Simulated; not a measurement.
# Cu2V4O8, PBE +U: a self-consistent calculation at fixed positions

Program: an electronic-structure code (development build), plane waves with its own PAW datasets. The cell is a known structure type with other elements put in, at an estimated volume. It was generated, and needn't be a real material.

## Input

Lengths are in Å, energies in eV and positions fractional. Keys for the starting density, mixing and convergence are left out.

```yaml
crystal:
  lattice:
    - [0.0, 4.17667583, 4.17667583]
    - [4.17667583, 0.0, 4.17667583]
    - [4.17667583, 4.17667583, 0.0]
  atoms:
    - { symbol: Cu, position: [0.125, 0.125, 0.125], spin: 1.0 }
    - { symbol: Cu, position: [0.875, 0.875, 0.875], spin: -1.0 }
    - { symbol: V, position: [0.5, 0.5, 0.5], spin: 2.0 }
    - { symbol: V, position: [0.0, 0.5, 0.5], spin: -2.0 }
    - { symbol: V, position: [0.5, 0.5, 0.0], spin: 2.0 }
    - { symbol: V, position: [0.5, 0.0, 0.5], spin: -2.0 }
    - { symbol: O, position: [0.2616, 0.2616, 0.2616], spin: 0.0 }
    - { symbol: O, position: [0.2848, 0.7384, 0.7384], spin: 0.0 }
    - { symbol: O, position: [0.2616, 0.2616, 0.7152], spin: 0.0 }
    - { symbol: O, position: [0.7384, 0.2848, 0.7384], spin: 0.0 }
    - { symbol: O, position: [0.7152, 0.2616, 0.2616], spin: 0.0 }
    - { symbol: O, position: [0.7384, 0.7384, 0.7384], spin: 0.0 }
    - { symbol: O, position: [0.2616, 0.7152, 0.2616], spin: 0.0 }
    - { symbol: O, position: [0.7384, 0.7384, 0.2848], spin: 0.0 }
kpoints:
  mp_grid: { grid: [4, 4, 4], shift: [0.0, 0.0, 0.0] }
magnetization:
  spin_polarized: true
scf:
  occupations: { method: fermi_dirac, width: 0.0859 }
hamiltonian:
  pseudopotentials: { kind: paw }
  xc: pbe
  hubbard:
    projectors: all-electron-ortho-atomic
    sites: [{ species: Cu, l: d, u_eff: 1.9 }]
basis:
  ecutwfc: 420
```

## Result

- Free energy: -29445.2640 eV per cell, -2103.2331 eV per atom (its zero depends on the PAW datasets)
- Energy extrapolated to zero smearing: -29445.1247 eV per cell
- Valence electrons: 138
- k-points at the start of the run: 18
- Spin: collinear
- Total spin moment of the cell: about 0.0 μB

Electrons near each atom are the smooth valence density's integral over a sphere (radii in Å: Cu 1.40, V 1.40, O 0.95). The spheres may overlap, only waves up to 11 Å⁻¹ are summed, and the values aren't ionic charges. The spin moments are the program's own, from other spheres that don't overlap.

| Atom | Electrons | Spin moment, μB |
|---|---|---|
| Cu 1 | 18.91 | 0.00 |
| Cu 2 | 18.91 | 0.00 |
| V 3 | 12.94 | 1.01 |
| V 4 | 12.94 | -1.01 |
| V 5 | 12.94 | 1.01 |
| V 6 | 12.94 | -1.01 |
| O 7 | 5.74 | 0.01 |
| O 8 | 5.74 | -0.01 |
| O 9 | 5.74 | 0.01 |
| O 10 | 5.74 | -0.01 |
| O 11 | 5.74 | -0.01 |
| O 12 | 5.74 | 0.01 |
| O 13 | 5.74 | -0.01 |
| O 14 | 5.74 | 0.01 |

Long-wave Fourier components of the smooth valence density, as its integral over the cell times exp(-iG·r), in electrons:

| h k l | d, Å | Re | Im |
|---|---|---|---|
| 0 0 1 | 4.823 | -1.86 | 0.00 |
| 0 1 0 | 4.823 | -1.86 | 0.00 |
| 1 0 0 | 4.823 | -1.86 | 0.00 |
| 1 1 1 | 4.823 | 1.86 | 0.00 |
| 0 1 -1 | 2.953 | 29.7 | 0.00 |
| 1 0 -1 | 2.953 | 29.7 | 0.00 |
| 1 1 2 | 2.953 | -29.7 | 0.00 |
| 1 2 1 | 2.953 | -29.7 | 0.00 |
| 1 -1 0 | 2.953 | 29.7 | 0.00 |
| 2 1 1 | 2.953 | -29.7 | 0.00 |
| 0 1 2 | 2.519 | -32.1 | 0.00 |
| 0 2 1 | 2.519 | -32.1 | 0.00 |
| 1 0 2 | 2.519 | -32.1 | 0.00 |
| 1 1 -1 | 2.519 | 32.1 | 0.00 |

This state isn't known to be the ground state.
